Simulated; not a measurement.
# Ba2Ti2O6, r2SCAN +U: a self-consistent calculation at fixed positions

Program: an electronic-structure code (development build), plane waves with its own PAW datasets. The cell matches entry 2100860 of the Crystallography Open Database, at 0.998 times its volume per atom.

## Input

Lengths are in Å, energies in eV and positions fractional. Keys for the starting density, mixing and convergence are left out.

```yaml
crystal:
  lattice:
    - [3.997016, 0.0, 0.0]
    - [0.0, 3.997016, 0.0]
    - [0.0, 0.0, 8.030408]
  atoms:
    - { symbol: Ba, position: [0.0, 0.0, 0.0] }
    - { symbol: Ba, position: [0.0, 0.0, 0.5] }
    - { symbol: Ti, position: [0.5, 0.5, 0.25] }
    - { symbol: Ti, position: [0.5, 0.5, 0.75] }
    - { symbol: O, position: [0.5, 0.5, 0.0] }
    - { symbol: O, position: [0.5, 0.5, 0.5] }
    - { symbol: O, position: [0.5, 0.0, 0.25] }
    - { symbol: O, position: [0.5, 0.0, 0.75] }
    - { symbol: O, position: [0.0, 0.5, 0.25] }
    - { symbol: O, position: [0.0, 0.5, 0.75] }
kpoints:
  mp_grid: { grid: [5, 5, 3], shift: [0.5, 0.5, 0.0] }
magnetization:
  spin_polarized: false
scf:
  occupations: { method: fermi_dirac }
hamiltonian:
  pseudopotentials: { kind: paw }
  xc: r2scan
  hubbard:
    projectors: all-electron-ortho-atomic
    sites:
      - { species: Ti, l: d, u_eff: 5.89 }
      - { species: O, l: p, u_eff: 5.41 }
    v: [{ species: [Ti, O], l: [d, p], v: 0.26, r_cut: 2.398 }]
basis:
  ecutwfc: 500
```

## Result

- Free energy: -20347.9490 eV per cell, -2034.7949 eV per atom (its zero depends on the PAW datasets)
- Energy extrapolated to zero smearing: -20347.9490 eV per cell
- Valence electrons: 80
- k-points at the start of the run: 12
- Spin: not polarised

Electrons near each atom are the smooth valence density's integral over a sphere (radii in Å: Ba 1.40, Ti 1.40, O 0.95). The spheres may overlap, only waves up to 11 Å⁻¹ are summed, and the values aren't ionic charges.

| Atom | Electrons |
|---|---|
| Ba 1 | 7.43 |
| Ba 2 | 7.43 |
| Ti 3 | 11.33 |
| Ti 4 | 11.33 |
| O 5 | 5.84 |
| O 6 | 5.84 |
| O 7 | 5.85 |
| O 8 | 5.85 |
| O 9 | 5.85 |
| O 10 | 5.85 |

Long-wave Fourier components of the smooth valence density, as its integral over the cell times exp(-iG·r), in electrons:

| h k l | d, Å | Re | Im |
|---|---|---|---|
| 0 0 2 | 4.015 | -16.8 | 0.00 |
| 0 1 0 | 3.997 | -16.8 | 0.00 |
| 1 0 0 | 3.997 | -16.8 | 0.00 |
| 0 1 2 | 2.833 | 10.4 | 0.00 |
| 0 1 -2 | 2.833 | 10.4 | 0.00 |
| 1 0 2 | 2.833 | 10.4 | 0.00 |
| 1 0 -2 | 2.833 | 10.4 | 0.00 |
| 1 1 0 | 2.826 | 10.4 | 0.00 |
| 1 -1 0 | 2.826 | 10.4 | 0.00 |
| 1 1 2 | 2.311 | 14.9 | 0.00 |
| 1 1 -2 | 2.311 | 14.9 | 0.00 |
| 1 -1 2 | 2.311 | 14.9 | 0.00 |
| 1 -1 -2 | 2.311 | 14.9 | 0.00 |
| 0 0 4 | 2.008 | 30.0 | 0.00 |

This state isn't known to be the ground state.
